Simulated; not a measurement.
# TbBPd3, PBE +U: a self-consistent calculation at fixed positions

Program: an electronic-structure code (development build), plane waves with its own PAW datasets. The cell matches entry 1511299 of the Crystallography Open Database, at 0.963 times its volume per atom.

## Input

Lengths are in Å, energies in eV and positions fractional. Keys for the starting density, mixing and convergence are left out.

```yaml
crystal:
  lattice:
    - [4.08689411, 0.0, 0.0]
    - [0.0, 4.08689411, 0.0]
    - [0.0, 0.0, 4.08689411]
  atoms:
    - { symbol: Tb, position: [0.0, 0.0, 0.0] }
    - { symbol: B, position: [0.5, 0.5, 0.5] }
    - { symbol: Pd, position: [0.0, 0.5, 0.5] }
    - { symbol: Pd, position: [0.5, 0.0, 0.5] }
    - { symbol: Pd, position: [0.5, 0.5, 0.0] }
kpoints:
  mp_grid: { grid: [5, 5, 5], shift: [0.5, 0.5, 0.5] }
magnetization:
  spin_polarized: true
scf:
  occupations: { method: gaussian, width: 0.0874 }
hamiltonian:
  pseudopotentials: { kind: paw }
  xc: pbe
  hubbard:
    projectors: all-electron-ortho-atomic
    sites: [{ species: Tb, l: f, u_eff: 6.99 }]
basis:
  ecutwfc: 420
```

## Result

- Free energy: -31019.5446 eV per cell, -6203.9089 eV per atom (its zero depends on the PAW datasets)
- Energy extrapolated to zero smearing: -31019.5370 eV per cell
- Valence electrons: 76
- k-points at the start of the run: 63 (the crystal's symmetry wasn't imposed)
- Spin: collinear
- Total spin moment of the cell: about 6.2 μB

Electrons near each atom are the smooth valence density's integral over a sphere (radii in Å: Tb 1.40, B 1.15, Pd 1.40). The spheres may overlap, only waves up to 11 Å⁻¹ are summed, and the values aren't ionic charges. The spin moments are the program's own, from other spheres that don't overlap.

| Atom | Electrons | Spin moment, μB |
|---|---|---|
| Tb 1 | 16.89 | 6.04 |
| B 2 | 3.61 | 0.01 |
| Pd 3 | 17.80 | 0.01 |
| Pd 4 | 17.80 | 0.02 |
| Pd 5 | 17.80 | 0.02 |

Eigenvalues of the Hubbard occupation matrices (spin up; spin down):

- Tb 1 4f: 1.00 1.00 1.00 1.00 1.00 1.00 1.00; 0.00 0.01 0.01 0.01 0.01 0.01 1.00

Long-wave Fourier components of the smooth valence density, as its integral over the cell times exp(-iG·r), in electrons:

| h k l | d, Å | Re | Im |
|---|---|---|---|
| 0 0 1 | 4.087 | -2.03 | 0.00 |
| 0 1 0 | 4.087 | -2.03 | 0.00 |
| 1 0 0 | 4.087 | -2.04 | 0.00 |
| 0 1 1 | 2.890 | 1.10 | 0.00 |
| 0 1 -1 | 2.890 | 1.10 | 0.00 |
| 1 0 1 | 2.890 | 1.11 | 0.00 |
| 1 0 -1 | 2.890 | 1.11 | 0.00 |
| 1 1 0 | 2.890 | 1.11 | 0.00 |
| 1 -1 0 | 2.890 | 1.11 | 0.00 |
| 1 1 1 | 2.360 | 35.9 | 0.00 |
| 1 1 -1 | 2.360 | 35.9 | 0.00 |
| 1 -1 1 | 2.360 | 35.9 | 0.00 |
| 1 -1 -1 | 2.360 | 35.9 | 0.00 |
| 0 0 2 | 2.043 | 31.1 | 0.00 |

This state isn't known to be the ground state. An open f shell has many self-consistent states, and a run often ends in a higher one.
